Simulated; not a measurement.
# Au6Li2, PBE0: a self-consistent calculation at fixed positions

Program: an electronic-structure code (development build), plane waves with its own PAW datasets. The cell is strained, with displaced atoms. It was generated, and needn't be a real material.

## Input

Lengths are in Å, energies in eV and positions fractional. Keys for the starting density, mixing and convergence are left out.

```yaml
crystal:
  lattice:
    - [3.937019, -0.102615, -4.133755]
    - [0.097173, 3.905321, 0.199788]
    - [3.956564, 0.296961, 4.1533]
  atoms:
    - { symbol: Au, position: [0.239215, 0.519571, 0.733898] }
    - { symbol: Au, position: [0.761892, 0.484434, 0.26657] }
    - { symbol: Au, position: [0.007912, 0.019108, 0.522041] }
    - { symbol: Au, position: [0.506437, 0.042649, 0.994882] }
    - { symbol: Au, position: [0.25276, 0.467924, 0.241875] }
    - { symbol: Au, position: [0.757536, 0.495184, 0.714823] }
    - { symbol: Li, position: [0.00357, 0.995285, 0.005384] }
    - { symbol: Li, position: [0.50784, 0.956173, 0.501805] }
kpoints:
  mp_grid: { grid: [2, 3, 2], shift: [0, 0, 0] }
magnetization:
  spin_polarized: false
scf:
  occupations: { method: fermi_dirac }
hamiltonian:
  pseudopotentials: { kind: paw }
  xc: pbe0
basis:
  ecutwfc: 420
```

## Result

The hybrid ran on the mesh above. Its free energy and density were then corrected to a 3×5×3 mesh, by adding the change that a PBE run showed between the two meshes.

- Free energy: -79307.4487 eV per cell, -9913.4311 eV per atom (its zero depends on the PAW datasets)
- Valence electrons: 120
- k-points at the start of the run: 8
- Spin: not polarised

Electrons near each atom are the smooth valence density's integral over a sphere (radii in Å: Au 1.40, Li 1.40). The spheres may overlap, only waves up to 11 Å⁻¹ are summed, and the values aren't ionic charges.

| Atom | Electrons |
|---|---|
| Au 1 | 18.01 |
| Au 2 | 17.98 |
| Au 3 | 18.12 |
| Au 4 | 17.89 |
| Au 5 | 17.92 |
| Au 6 | 18.05 |
| Li 7 | 2.87 |
| Li 8 | 3.01 |

Long-wave Fourier components of the smooth valence density, as its integral over the cell times exp(-iG·r), in electrons:

| h k l | d, Å | Re | Im |
|---|---|---|---|
| 0 0 1 | 5.706 | -5.99 | 2.37 |
| 1 0 0 | 5.699 | 2.81 | -0.11 |
| 1 0 -1 | 4.128 | -25.1 | -5.08 |
| 1 0 1 | 3.943 | -24.1 | -0.56 |
| 0 1 0 | 3.888 | -24.2 | -7.66 |
| 0 1 1 | 3.381 | -0.11 | -0.25 |
| 1 -1 0 | 3.262 | -2.40 | -1.74 |
| 1 1 0 | 3.164 | -1.05 | 1.01 |
| 0 1 -1 | 3.068 | 8.70 | -4.34 |
| 1 -1 -1 | 2.981 | -18.4 | 1.50 |
| 0 0 2 | 2.853 | -17.7 | -8.38 |
| 2 0 0 | 2.850 | -18.6 | -0.70 |
| 1 1 1 | 2.839 | -18.3 | 12.0 |
| 1 -1 1 | 2.703 | -16.8 | -3.13 |

This state isn't known to be the ground state.
